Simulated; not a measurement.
# Y3Ag3Mg3, HSE06: a self-consistent calculation at fixed positions

Program: an electronic-structure code (development build), plane waves with its own PAW datasets. The cell is strained, with displaced atoms. It was generated, and needn't be a real material.

## Input

Lengths are in Å, energies in eV and positions fractional. Keys for the starting density, mixing and convergence are left out.

```yaml
crystal:
  lattice:
    - [3.793065, 6.468551, 0.130704]
    - [-3.988146, 6.581181, 0.062821]
    - [0.036666, 0.060351, 4.223482]
  atoms:
    - { symbol: "Y", position: [0.574742, 0.405662, 0.490868] }
    - { symbol: "Y", position: [0.429327, 0.992703, 0.497687] }
    - { symbol: "Y", position: [0.964029, 0.586653, 0.54718] }
    - { symbol: Ag, position: [0.331823, 0.352237, 0.950675] }
    - { symbol: Ag, position: [0.709318, 0.607062, 0.969658] }
    - { symbol: Ag, position: [0.967403, 0.998979, 0.567443] }
    - { symbol: Mg, position: [0.241782, 0.757311, 0.033584] }
    - { symbol: Mg, position: [0.758591, 0.996868, 0.99214] }
    - { symbol: Mg, position: [0.017346, 0.25308, 0.986734] }
kpoints:
  mp_grid: { grid: [2, 2, 3], shift: [0, 0, 0] }
magnetization:
  spin_polarized: false
scf:
  occupations: { method: gaussian, width: 0.0177 }
hamiltonian:
  pseudopotentials: { kind: paw }
  xc: hse06
basis:
  ecutwfc: 420
```

## Result

The hybrid ran on the mesh above. Its free energy and density were then corrected to a 3×3×4 mesh, by adding the change that a PBE run showed between the two meshes.

- Free energy: -40107.9147 eV per cell, -4456.4350 eV per atom (its zero depends on the PAW datasets)
- Valence electrons: 120
- k-points at the start of the run: 8
- Spin: not polarised

Electrons near each atom are the smooth valence density's integral over a sphere (radii in Å: Y 1.40, Ag 1.40, Mg 1.40). The spheres may overlap, only waves up to 11 Å⁻¹ are summed, and the values aren't ionic charges.

| Atom | Electrons |
|---|---|
| Y 1 | 8.75 |
| Y 2 | 8.67 |
| Y 3 | 8.86 |
| Ag 4 | 18.21 |
| Ag 5 | 18.31 |
| Ag 6 | 18.20 |
| Mg 7 | 8.92 |
| Mg 8 | 9.13 |
| Mg 9 | 9.04 |

Long-wave Fourier components of the smooth valence density, as its integral over the cell times exp(-iG·r), in electrons:

| h k l | d, Å | Re | Im |
|---|---|---|---|
| 0 1 0 | 6.769 | -3.59 | -2.77 |
| 1 0 0 | 6.594 | 6.66 | 6.47 |
| 1 1 0 | 6.521 | 3.57 | 3.46 |
| 0 0 1 | 4.222 | 18.7 | 14.9 |
| 1 -1 0 | 3.889 | 26.7 | -2.09 |
| 1 2 0 | 3.844 | 28.0 | 10.9 |
| 2 1 0 | 3.747 | 24.2 | -4.71 |
| 1 0 1 | 3.605 | -11.3 | 2.60 |
| 1 1 1 | 3.592 | -15.0 | -3.46 |
| 0 1 -1 | 3.583 | -22.9 | -2.21 |
| 0 1 1 | 3.582 | -17.1 | -2.07 |
| 1 0 -1 | 3.508 | -6.77 | -8.61 |
| 1 1 -1 | 3.497 | -8.83 | -1.85 |
| 0 2 0 | 3.385 | 16.2 | 2.01 |

This state isn't known to be the ground state.
